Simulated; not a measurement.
# NCH, PBE: a self-consistent calculation at fixed positions

Program: an electronic-structure code (development build), plane waves with its own PAW datasets. The system is an isolated atom, molecule or cluster in a periodic box.

## Input

Lengths are in Å, energies in eV and positions fractional. Keys for the starting density, mixing and convergence are left out.

```yaml
crystal:
  lattice:
    - [11.181197, 0.0, 0.0]
    - [0.0, 12.6996, 0.0]
    - [0.0, 0.0, 11.926396]
  atoms:
    - { symbol: "N", position: [0.484483849, 0.573442542, 0.54578825] }
    - { symbol: C, position: [0.502836732, 0.492127622, 0.498444018] }
    - { symbol: H, position: [0.515516151, 0.426557458, 0.45421175] }
kpoints:
  mp_grid: { grid: [1, 1, 1], shift: [0.0, 0.0, 0.0] }
magnetization:
  spin_polarized: false
scf:
  occupations: { method: fermi_dirac }
  lower_state_search: "off"
hamiltonian:
  pseudopotentials: { kind: paw }
  xc: pbe
basis:
  ecutwfc: 420
```

## Result

- Free energy: -649.3516 eV per cell, -216.4505 eV per atom (its zero depends on the PAW datasets)
- Energy extrapolated to zero smearing: -649.3516 eV per cell
- Valence electrons: 10
- k-points at the start of the run: 1
- Spin: not polarised

Electrons near each atom are the smooth valence density's integral over a sphere (radii in Å: N 1.02, C 1.06, H 0.66). The spheres may overlap, only waves up to 11 Å⁻¹ are summed, and the values aren't ionic charges.

| Atom | Electrons |
|---|---|
| N 1 | 5.11 |
| C 2 | 4.73 |
| H 3 | 0.95 |

Long-wave Fourier components of the smooth valence density, as its integral over the cell times exp(-iG·r), in electrons:

| h k l | d, Å | Re | Im |
|---|---|---|---|
| 0 1 0 | 12.700 | -9.08 | 1.77 |
| 0 0 1 | 11.926 | -9.43 | 1.21 |
| 1 0 0 | 11.181 | -9.60 | -0.36 |
| 0 1 1 | 8.694 | 7.84 | -2.67 |
| 0 1 -1 | 8.694 | 9.30 | -0.59 |
| 1 1 0 | 8.392 | 8.97 | -1.39 |
| 1 -1 0 | 8.392 | 8.47 | 2.00 |
| 1 0 1 | 8.157 | 9.21 | -0.83 |
| 1 0 -1 | 8.157 | 8.89 | 1.48 |
| 1 1 1 | 6.863 | -7.91 | 2.33 |
| 1 1 -1 | 6.863 | -9.03 | 0.23 |
| 1 -1 1 | 6.863 | -8.84 | -0.90 |
| 1 -1 -1 | 6.863 | -7.16 | -2.78 |
| 0 2 0 | 6.350 | 6.71 | -2.85 |

This state isn't known to be the ground state.
